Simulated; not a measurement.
# ISc, PBE with spin-orbit coupling: a self-consistent calculation at fixed positions

Program: an electronic-structure code (development build), plane waves with its own PAW datasets. The cell is a known structure type with other elements put in, at an estimated volume. It was generated, and needn't be a real material.

## Input

Lengths are in Å, energies in eV and positions fractional. Keys for the starting density, mixing and convergence are left out.

```yaml
crystal:
  lattice:
    - [4.065883, 0.0, 0.0]
    - [0.0, 4.065883, 0.0]
    - [0.0, 0.0, 4.065883]
  atoms:
    - { symbol: I, position: [0.5, 0.5, 0.5] }
    - { symbol: Sc, position: [0.0, 0.0, 0.0] }
kpoints:
  mp_grid: { grid: [5, 5, 5], shift: [0.0, 0.0, 0.0] }
magnetization:
  noncollinear: true
  spin_orbit: true
scf:
  occupations: { method: fermi_dirac, width: 0.0185 }
hamiltonian:
  pseudopotentials: { kind: paw_fr }
  xc: pbe
basis:
  ecutwfc: 420
```

## Result

- Free energy: -9652.0303 eV per cell, -4826.0151 eV per atom (its zero depends on the PAW datasets)
- Energy extrapolated to zero smearing: -9652.0282 eV per cell
- Valence electrons: 28
- k-points at the start of the run: 10
- Spin: spinor wavefunctions, with every site's spin moment under 0.01 μB

Electrons near each atom are the smooth valence density's integral over a sphere (radii in Å: I 1.40, Sc 1.40). The spheres may overlap, only waves up to 11 Å⁻¹ are summed, and the values aren't ionic charges.

| Atom | Electrons |
|---|---|
| I 1 | 15.02 |
| Sc 2 | 9.26 |

Long-wave Fourier components of the smooth valence density, as its integral over the cell times exp(-iG·r), in electrons:

| h k l | d, Å | Re | Im |
|---|---|---|---|
| 0 0 1 | 4.066 | -4.75 | 0.00 |
| 0 1 0 | 4.066 | -4.75 | 0.00 |
| 1 0 0 | 4.066 | -4.75 | 0.00 |
| 0 1 1 | 2.875 | 15.8 | 0.00 |
| 0 1 -1 | 2.875 | 15.8 | 0.00 |
| 1 0 1 | 2.875 | 15.8 | 0.00 |
| 1 0 -1 | 2.875 | 15.8 | 0.00 |
| 1 1 0 | 2.875 | 15.8 | 0.00 |
| 1 -1 0 | 2.875 | 15.8 | 0.00 |
| 1 1 1 | 2.347 | -2.88 | 0.00 |
| 1 1 -1 | 2.347 | -2.88 | 0.00 |
| 1 -1 1 | 2.347 | -2.88 | 0.00 |
| 1 -1 -1 | 2.347 | -2.88 | 0.00 |
| 0 0 2 | 2.033 | 11.0 | 0.00 |

This state isn't known to be the ground state.
